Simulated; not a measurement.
# PdH, r2SCAN: a self-consistent calculation at fixed positions

Program: an electronic-structure code (development build), plane waves with its own PAW datasets. The cell is strained, with displaced atoms. It was generated, and needn't be a real material.

## Input

Lengths are in Å, energies in eV and positions fractional. Keys for the starting density, mixing and convergence are left out.

```yaml
crystal:
  lattice:
    - [-0.004539, 2.034599, 2.020306]
    - [2.02579, -0.010029, 2.025796]
    - [2.019296, 2.033595, -0.003535]
  atoms:
    - { symbol: Pd, position: [0.018086, 0.998938, 0.953429] }
    - { symbol: H, position: [0.490018, 0.531449, 0.493945] }
kpoints:
  mp_grid: { grid: [8, 8, 8], shift: [0.0, 0.0, 0.0] }
magnetization:
  spin_polarized: false
scf:
  occupations: { method: fermi_dirac }
  lower_state_search: "off"
hamiltonian:
  pseudopotentials: { kind: paw }
  xc: r2scan
basis:
  ecutwfc: 500
```

## Result

- Free energy: -7001.8144 eV per cell, -3500.9072 eV per atom (its zero depends on the PAW datasets)
- Energy extrapolated to zero smearing: -7001.8058 eV per cell
- Valence electrons: 19
- k-points at the start of the run: 260
- Spin: not polarised

Electrons near each atom are the smooth valence density's integral over a sphere (radii in Å: Pd 1.40, H 0.66). The spheres may overlap, only waves up to 11 Å⁻¹ are summed, and the values aren't ionic charges.

| Atom | Electrons |
|---|---|
| Pd 1 | 17.51 |
| H 2 | 0.63 |

Long-wave Fourier components of the smooth valence density, as the integral over the cell of the density times exp(-iG·r), in electrons:

| h k l | d, Å | Re | Im |
|---|---|---|---|
| 0 1 0 | 2.352 | 8.75 | 0.17 |
| 1 0 0 | 2.344 | 8.65 | -1.08 |
| 0 0 1 | 2.342 | 8.30 | 2.64 |
| 1 1 1 | 2.337 | 8.52 | 1.75 |
| 1 0 1 | 2.039 | 7.92 | 1.40 |
| 1 1 0 | 2.025 | 7.91 | -0.86 |
| 0 1 1 | 2.025 | 7.62 | 2.17 |
| 1 -1 0 | 1.441 | 3.96 | -0.40 |
| 0 1 -1 | 1.440 | 3.83 | -1.12 |
| 2 1 1 | 1.434 | 3.93 | 0.26 |
| 1 1 2 | 1.433 | 3.52 | 1.70 |
| 1 2 1 | 1.432 | 3.86 | 0.65 |
| 1 0 -1 | 1.431 | 3.62 | -1.46 |
| 1 -1 1 | 1.232 | 2.10 | 0.35 |

This state isn't known to be the ground state.
